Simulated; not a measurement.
# Bi2K6, PBE with spin-orbit coupling: a self-consistent calculation at fixed positions

Program: an electronic-structure code (development build), plane waves with its own PAW datasets. The cell is strained, with displaced atoms. It was generated, and needn't be a real material.

## Input

Lengths are in Å, energies in eV and positions fractional. Keys for the starting density, mixing and convergence are left out.

```yaml
crystal:
  lattice:
    - [3.148352, 5.465966, -0.011445]
    - [-3.286315, 5.545618, 0.072775]
    - [-0.149042, 0.062662, 11.068063]
  atoms:
    - { symbol: Bi, position: [0.362122, 0.337797, 0.261619] }
    - { symbol: Bi, position: [0.678574, 0.672347, 0.758944] }
    - { symbol: K, position: [0.012503, 0.982471, 0.267204] }
    - { symbol: K, position: [0.983859, 0.994121, 0.75483] }
    - { symbol: K, position: [0.311248, 0.336152, 0.585629] }
    - { symbol: K, position: [0.64876, 0.677978, 0.068695] }
    - { symbol: K, position: [0.340915, 0.330335, 0.914799] }
    - { symbol: K, position: [0.681642, 0.647532, 0.430289] }
kpoints:
  mp_grid: { grid: [4, 3, 2], shift: [0.5, 0.5, 0.0] }
magnetization:
  noncollinear: true
  spin_orbit: true
scf:
  occupations: { method: fermi_dirac }
hamiltonian:
  pseudopotentials: { kind: paw_fr }
  xc: pbe
basis:
  ecutwfc: 420
```

## Result

- Free energy: -34106.6505 eV per cell, -4263.3313 eV per atom (its zero depends on the PAW datasets)
- Energy extrapolated to zero smearing: -34106.6323 eV per cell
- Valence electrons: 84
- k-points at the start of the run: 12
- Spin: spinor wavefunctions, with every site's spin moment under 0.01 μB

Electrons near each atom are the smooth valence density's integral over a sphere (radii in Å: Bi 1.40, K 1.40). The spheres may overlap, only waves up to 11 Å⁻¹ are summed, and the values aren't ionic charges.

| Atom | Electrons |
|---|---|
| Bi 1 | 12.89 |
| Bi 2 | 12.91 |
| K 3 | 7.82 |
| K 4 | 7.83 |
| K 5 | 7.82 |
| K 6 | 7.82 |
| K 7 | 7.82 |
| K 8 | 7.82 |

Long-wave Fourier components of the smooth valence density, as the integral over the cell of the density times exp(-iG·r), in electrons:

| h k l | d, Å | Re | Im |
|---|---|---|---|
| 0 0 1 | 11.065 | -0.87 | 1.56 |
| 0 1 0 | 5.614 | -12.8 | 1.24 |
| 0 0 2 | 5.532 | -22.9 | 5.24 |
| 1 1 0 | 5.504 | -11.5 | 2.40 |
| 1 0 0 | 5.495 | -13.0 | 1.53 |
| 0 1 1 | 5.065 | -8.28 | 2.00 |
| 1 0 -1 | 4.955 | 7.30 | -1.04 |
| 0 1 -1 | 4.950 | 9.73 | 1.55 |
| 1 1 1 | 4.949 | 9.10 | -5.36 |
| 1 1 -1 | 4.907 | -8.74 | 3.49 |
| 1 0 1 | 4.888 | -11.9 | 3.40 |
| 0 1 2 | 3.998 | -8.59 | 0.17 |
| 1 0 -2 | 3.932 | -7.10 | -0.13 |
| 1 1 2 | 3.923 | -10.9 | -3.32 |

This state isn't known to be the ground state.
